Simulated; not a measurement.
# NiMn, LDA: a self-consistent calculation at fixed positions

Program: an electronic-structure code (development build), plane waves with its own PAW datasets. The cell is a known structure type with other elements put in, at an estimated volume. It was generated, and needn't be a real material.

## Input

Lengths are in Å, energies in eV and positions fractional. Keys for the starting density, mixing and convergence are left out.

```yaml
crystal:
  lattice:
    - [2.81318718, 0.0, 0.0]
    - [0.0, 2.81318718, 0.0]
    - [0.0, 0.0, 2.81318718]
  atoms:
    - { symbol: Ni, position: [0.0, 0.0, 0.0], spin: 1.41, spin_axis: [0.0, 0.0, 1.0] }
    - { symbol: Mn, position: [0.5, 0.5, 0.5], spin: 3.16, spin_axis: [0.86603, 0.0, 0.5] }
kpoints:
  mp_grid: { grid: [6, 6, 6], shift: [0.5, 0.5, 0.5] }
magnetization:
  noncollinear: true
  spin_orbit: false
scf:
  occupations: { method: methfessel_paxton, width: 0.0431 }
hamiltonian:
  pseudopotentials: { kind: paw }
  xc: lda
basis:
  ecutwfc: 420
```

## Result

The moments were held by a constraint that the input above leaves out: spin_locking {"lock_directions": true}.

- Free energy: -9614.0937 eV per cell, -4807.0469 eV per atom (its zero depends on the PAW datasets)
- Energy extrapolated to zero smearing: -9614.0935 eV per cell
- Valence electrons: 33
- k-points at the start of the run: 10
- Spin: spinor wavefunctions
- Total spin moment of the cell: about (2.5, 0.0, 1.7) μB

Electrons near each atom are the smooth valence density's integral over a sphere (radii in Å: Ni 1.38, Mn 1.40). The spheres may overlap, only waves up to 11 Å⁻¹ are summed, and the values aren't ionic charges. The spin moments are the program's own, under a smooth weight round each atom that overlaps its neighbours', so an atom can show some of a neighbour's spin and they needn't add up to the total.

| Atom | Electrons | Spin moment (x, y, z), μB |
|---|---|---|
| Ni 1 | 18.08 | 0.11, 0.00, 0.33 |
| Mn 2 | 14.86 | 2.34, 0.00, 1.35 |

Long-wave Fourier components of the smooth valence density, as its integral over the cell times exp(-iG·r), in electrons:

| h k l | d, Å | Re | Im |
|---|---|---|---|
| 0 0 1 | 2.813 | 3.21 | 0.00 |
| 0 1 0 | 2.813 | 3.21 | 0.00 |
| 1 0 0 | 2.813 | 3.21 | 0.00 |
| 0 1 1 | 1.989 | 17.8 | 0.00 |
| 0 1 -1 | 1.989 | 17.8 | 0.00 |
| 1 0 1 | 1.989 | 17.8 | 0.00 |
| 1 0 -1 | 1.989 | 17.8 | 0.00 |
| 1 1 0 | 1.989 | 17.8 | 0.00 |
| 1 -1 0 | 1.989 | 17.8 | 0.00 |
| 1 1 1 | 1.624 | 2.68 | 0.00 |
| 1 1 -1 | 1.624 | 2.68 | 0.00 |
| 1 -1 1 | 1.624 | 2.68 | 0.00 |
| 1 -1 -1 | 1.624 | 2.68 | 0.00 |
| 0 0 2 | 1.407 | 11.8 | 0.00 |
